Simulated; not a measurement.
# Br2Pt4, a composed functional: a self-consistent calculation at fixed positions

Program: an electronic-structure code (development build), plane waves with its own PAW datasets. The cell is a known structure type with other elements put in, at an estimated volume, with no exact symmetry. It was generated, and needn't be a real material.

## Input

Lengths are in Å, energies in eV and positions fractional. Keys for the starting density, mixing and convergence are left out.

```yaml
crystal:
  lattice:
    - [-0.05004603, 3.88353841, 3.86882307]
    - [3.75472739, 0.17166245, 3.6471156]
    - [3.89108834, 3.79819189, 0.0353015]
  atoms:
    - { symbol: Br, position: [0.980452, 0.005681, 0.969639] }
    - { symbol: Br, position: [0.282458, 0.252049, 0.228467] }
    - { symbol: Pt, position: [0.632872, 0.62904, 0.635549] }
    - { symbol: Pt, position: [0.172876, 0.639994, 0.598489] }
    - { symbol: Pt, position: [0.608866, 0.608742, 0.11069] }
    - { symbol: Pt, position: [0.631635, 0.122226, 0.632332] }
kpoints:
  mp_grid: { grid: [2, 3, 3], shift: [0, 0, 0] }
magnetization:
  spin_polarized: false
scf:
  occupations: { method: fermi_dirac, width: 0.0189 }
hamiltonian:
  pseudopotentials: { kind: paw }
  xc:
    exchange: pbe
    correlation: pbe
    exx: [{ coeff: 0.178, omega: 1.17 }, { coeff: 0.04 }]
basis:
  ecutwfc: 420
```

## Result

The hybrid ran on the mesh above. Its free energy and density were then corrected to a 4×4×4 mesh, by adding the change that a PBE run showed between the two meshes.

- Free energy: -55658.7876 eV per cell, -9276.4646 eV per atom (its zero depends on the PAW datasets)
- Valence electrons: 86
- k-points at the start of the run: 10
- Spin: not polarised

Electrons near each atom are the smooth valence density's integral over a sphere (radii in Å: Br 1.40, Pt 1.40). The spheres may overlap, only waves up to 11 Å⁻¹ are summed, and the values aren't ionic charges.

| Atom | Electrons |
|---|---|
| Br 1 | 5.96 |
| Br 2 | 5.97 |
| Pt 3 | 17.06 |
| Pt 4 | 16.97 |
| Pt 5 | 17.09 |
| Pt 6 | 17.14 |

Long-wave Fourier components of the smooth valence density, as its integral over the cell times exp(-iG·r), in electrons:

| h k l | d, Å | Re | Im |
|---|---|---|---|
| 1 0 0 | 4.502 | -19.8 | 13.4 |
| 1 1 1 | 4.424 | -13.2 | -14.8 |
| 0 0 1 | 4.363 | -14.2 | 16.3 |
| 0 1 0 | 4.159 | -14.5 | 15.0 |
| 0 1 1 | 3.844 | -2.38 | 0.00 |
| 1 0 1 | 3.748 | -3.50 | 1.19 |
| 1 1 0 | 3.730 | 6.94 | 0.47 |
| 1 0 -1 | 2.747 | 5.41 | 3.73 |
| 2 1 1 | 2.740 | 5.05 | 9.89 |
| 1 1 2 | 2.718 | 5.06 | -2.20 |
| 1 -1 0 | 2.650 | 4.33 | 2.29 |
| 1 2 1 | 2.612 | 3.00 | 3.01 |
| 0 1 -1 | 2.557 | 3.57 | -3.38 |
| 0 1 2 | 2.340 | 9.63 | 15.5 |

This state isn't known to be the ground state.
